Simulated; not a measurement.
# Gd2NiO5Ba, a composed functional: a self-consistent calculation at fixed positions

Program: an electronic-structure code (development build), plane waves with its own PAW datasets. The cell is disordered. It was generated, and needn't be a real material.

## Input

Lengths are in Å, energies in eV and positions fractional. Keys for the starting density, mixing and convergence are left out.

```yaml
crystal:
  lattice:
    - [5.098428, -0.53441, 0.167599]
    - [0.168862, 5.141261, 0.148407]
    - [-0.57486, -1.356491, 5.217433]
  atoms:
    - { symbol: Gd, position: [0.302656, 0.173982, 0.16357] }
    - { symbol: Gd, position: [0.745711, 0.851601, 0.378787] }
    - { symbol: Ni, position: [0.898941, 0.824194, 0.881376] }
    - { symbol: O, position: [0.217311, 0.889008, 0.491404] }
    - { symbol: O, position: [0.757927, 0.153359, 0.800358] }
    - { symbol: O, position: [0.105522, 0.599805, 0.195631] }
    - { symbol: O, position: [0.770989, 0.35846, 0.214693] }
    - { symbol: O, position: [0.901287, 0.453203, 0.946523] }
    - { symbol: Ba, position: [0.374168, 0.562723, 0.749994] }
kpoints:
  mp_grid: { grid: [4, 4, 4], shift: [0.5, 0.5, 0.0] }
magnetization:
  spin_polarized: false
scf:
  occupations: { method: cold, width: 0.1695 }
  lower_state_search: "off"
hamiltonian:
  pseudopotentials: { kind: paw }
  xc: { exchange: rpw86, correlation: none }
basis:
  ecutwfc: 420
```

## Result

- Free energy: -33154.1232 eV per cell, -3683.7915 eV per atom (its zero depends on the PAW datasets)
- Energy extrapolated to zero smearing: -33154.1891 eV per cell
- Valence electrons: 94
- k-points at the start of the run: 32
- Spin: not polarised

Electrons near each atom are the smooth valence density's integral over a sphere (radii in Å: Gd 1.40, Ni 1.38, O 0.95, Ba 1.40). The spheres may overlap, only waves up to 11 Å⁻¹ are summed, and the values aren't ionic charges.

| Atom | Electrons |
|---|---|
| Gd 1 | 15.89 |
| Gd 2 | 15.87 |
| Ni 3 | 17.77 |
| O 4 | 5.56 |
| O 5 | 5.56 |
| O 6 | 5.57 |
| O 7 | 5.54 |
| O 8 | 5.58 |
| Ba 9 | 7.46 |

Long-wave Fourier components of the smooth valence density, as its integral over the cell times exp(-iG·r), in electrons:

| h k l | d, Å | Re | Im |
|---|---|---|---|
| 0 0 1 | 5.270 | 13.1 | -8.62 |
| 1 0 0 | 5.105 | 14.1 | 11.1 |
| 0 1 0 | 4.996 | 10.8 | 12.1 |
| 0 1 -1 | 4.131 | 3.32 | -6.73 |
| 1 0 -1 | 3.793 | 19.2 | -5.00 |
| 1 -1 0 | 3.730 | 13.1 | -9.11 |
| 1 0 1 | 3.552 | 2.98 | 6.52 |
| 1 1 0 | 3.430 | -12.5 | 17.8 |
| 0 1 1 | 3.270 | -15.6 | -8.72 |
| 1 -1 1 | 3.239 | -4.50 | -9.88 |
| 1 1 -1 | 3.184 | 2.67 | -12.2 |
| 1 -1 -1 | 2.881 | 6.94 | -10.7 |
| 1 1 1 | 2.641 | -12.3 | 20.5 |
| 0 0 2 | 2.635 | -8.59 | 14.6 |

This state isn't known to be the ground state.
